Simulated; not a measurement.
# Ag2O2SLa2, r2SCAN: a self-consistent calculation at fixed positions

Program: an electronic-structure code (development build), plane waves with its own PAW datasets. The cell is a crystal's, with a point defect. It was generated, and needn't be a real material.

## Input

Lengths are in Å, energies in eV and positions fractional. Keys for the starting density, mixing and convergence are left out.

```yaml
crystal:
  lattice:
    - [4.009309, 0.022992, -0.057712]
    - [0.022992, 3.980884, 0.023542]
    - [-0.128804, 0.052543, 9.256191]
  atoms:
    - { symbol: Ag, position: [0.747586, 0.273908, 0.495064] }
    - { symbol: Ag, position: [0.235526, 0.746307, 0.497705] }
    - { symbol: O, position: [0.734247, 0.234483, 0.997516] }
    - { symbol: O, position: [0.24198, 0.752944, 0.006537] }
    - { symbol: S, position: [0.754387, 0.746337, 0.312205] }
    - { symbol: La, position: [0.257486, 0.249258, 0.130927] }
    - { symbol: La, position: [0.767111, 0.743732, 0.862484] }
kpoints:
  mp_grid: { grid: [5, 5, 2], shift: [0.5, 0.0, 0.5] }
magnetization:
  spin_polarized: false
scf:
  occupations: { method: fermi_dirac, width: 0.0309 }
  lower_state_search: "off"
hamiltonian:
  pseudopotentials: { kind: paw }
  xc: r2scan
basis:
  ecutwfc: 500
```

## Result

- Free energy: -29789.6010 eV per cell, -4255.6573 eV per atom (its zero depends on the PAW datasets)
- Energy extrapolated to zero smearing: -29789.6010 eV per cell
- Valence electrons: 78
- k-points at the start of the run: 25
- Spin: not polarised

Electrons near each atom are the smooth valence density's integral over a sphere (radii in Å: Ag 1.40, O 0.95, S 1.32, La 1.40). The spheres may overlap, only waves up to 11 Å⁻¹ are summed, and the values aren't ionic charges.

| Atom | Electrons |
|---|---|
| Ag 1 | 18.06 |
| Ag 2 | 18.05 |
| O 3 | 5.77 |
| O 4 | 5.78 |
| S 5 | 5.39 |
| La 6 | 8.29 |
| La 7 | 8.23 |

Long-wave Fourier components of the smooth valence density, as its integral over the cell times exp(-iG·r), in electrons:

| h k l | d, Å | Re | Im |
|---|---|---|---|
| 0 0 1 | 9.253 | -13.8 | -5.87 |
| 0 0 2 | 4.626 | 37.9 | 3.84 |
| 1 0 0 | 4.008 | 1.32 | 3.80 |
| 0 1 0 | 3.981 | -2.27 | 3.95 |
| 1 0 -1 | 3.716 | 3.59 | -2.04 |
| 0 1 1 | 3.672 | -1.62 | -1.62 |
| 0 1 -1 | 3.641 | 7.52 | -1.54 |
| 1 0 1 | 3.640 | -5.80 | -1.01 |
| 0 0 3 | 3.084 | -20.5 | -1.20 |
| 1 0 -2 | 3.073 | 11.9 | -2.98 |
| 0 1 2 | 3.035 | -10.8 | -2.46 |
| 0 1 -2 | 3.000 | 7.38 | -1.75 |
| 1 0 2 | 2.988 | -10.1 | -1.56 |
| 1 1 0 | 2.841 | 23.1 | 1.17 |

This state isn't known to be the ground state.
